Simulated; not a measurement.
# Er4N4, a composed functional: a self-consistent calculation at fixed positions

Program: an electronic-structure code (development build), plane waves with its own PAW datasets. The cell is a slab in vacuum. It was generated, and needn't be a real material.

## Input

Lengths are in Å, energies in eV and positions fractional. Keys for the starting density, mixing and convergence are left out.

```yaml
crystal:
  lattice:
    - [3.432857, 0.0, 0.0]
    - [1.734356, 2.839501, 0.0]
    - [0.0, 0.0, 24.232981]
  atoms:
    - { symbol: Er, position: [0.274425, 0.244087, 0.085316], spin: 3.0 }
    - { symbol: Er, position: [0.600694, 0.592064, 0.193509], spin: -3.0 }
    - { symbol: Er, position: [0.947151, 0.907435, 0.306889], spin: 3.0 }
    - { symbol: Er, position: [0.249594, 0.30694, 0.419655], spin: -3.0 }
    - { symbol: "N", position: [0.604739, 0.566033, 0.029793] }
    - { symbol: "N", position: [0.943268, 0.904902, 0.133244] }
    - { symbol: "N", position: [0.219736, 0.231553, 0.260428] }
    - { symbol: "N", position: [0.608552, 0.585078, 0.365272] }
kpoints:
  mp_grid: { grid: [6, 6, 1], shift: [0.5, 0.0, 0.0] }
magnetization:
  spin_polarized: true
scf:
  occupations: { method: fermi_dirac, width: 0.0669 }
hamiltonian:
  pseudopotentials: { kind: paw }
  xc: { exchange: r2scan, correlation: pbe }
basis:
  ecutwfc: 500
```

## Result

- Free energy: -49939.4267 eV per cell, -6242.4283 eV per atom (its zero depends on the PAW datasets)
- Energy extrapolated to zero smearing: -49939.4053 eV per cell
- Valence electrons: 108
- k-points at the start of the run: 18
- Spin: collinear
- Total spin moment of the cell: about -2.4 μB

Electrons near each atom are the smooth valence density's integral over a sphere (radii in Å: Er 1.40, N 1.02). The spheres may overlap, only waves up to 11 Å⁻¹ are summed, and the values aren't ionic charges. The spin moments are the program's own, from other spheres that don't overlap.

| Atom | Electrons | Spin moment, μB |
|---|---|---|
| Er 1 | 20.21 | 2.90 |
| Er 2 | 20.02 | -2.96 |
| Er 3 | 20.29 | 2.94 |
| Er 4 | 19.98 | -3.05 |
| N 5 | 4.51 | -1.27 |
| N 6 | 5.01 | -0.07 |
| N 7 | 5.00 | 0.00 |
| N 8 | 4.95 | -0.01 |

Long-wave Fourier components of the smooth valence density, as its integral over the cell times exp(-iG·r), in electrons:

| h k l | d, Å | Re | Im |
|---|---|---|---|
| 0 0 1 | 24.233 | 4.25 | -75.8 |
| 0 0 2 | 12.117 | -12.1 | -1.69 |
| 0 0 3 | 8.078 | 3.33 | -24.4 |
| 0 0 4 | 6.058 | -14.5 | -3.38 |
| 0 0 5 | 4.847 | -0.45 | -10.8 |
| 0 0 6 | 4.039 | -14.9 | 1.11 |
| 0 0 7 | 3.462 | 4.09 | -7.06 |
| 0 0 8 | 3.029 | -33.1 | -2.84 |
| 1 1 0 | 2.946 | -12.2 | 0.24 |
| 1 0 0 | 2.930 | -1.43 | -13.1 |
| 1 1 1 | 2.925 | -0.18 | -8.66 |
| 1 1 -1 | 2.925 | 1.09 | -11.5 |
| 1 0 1 | 2.908 | -11.5 | 1.73 |
| 1 0 -1 | 2.908 | -6.93 | 4.47 |

This state isn't known to be the ground state. An open f shell has many self-consistent states, and a run often ends in a higher one.
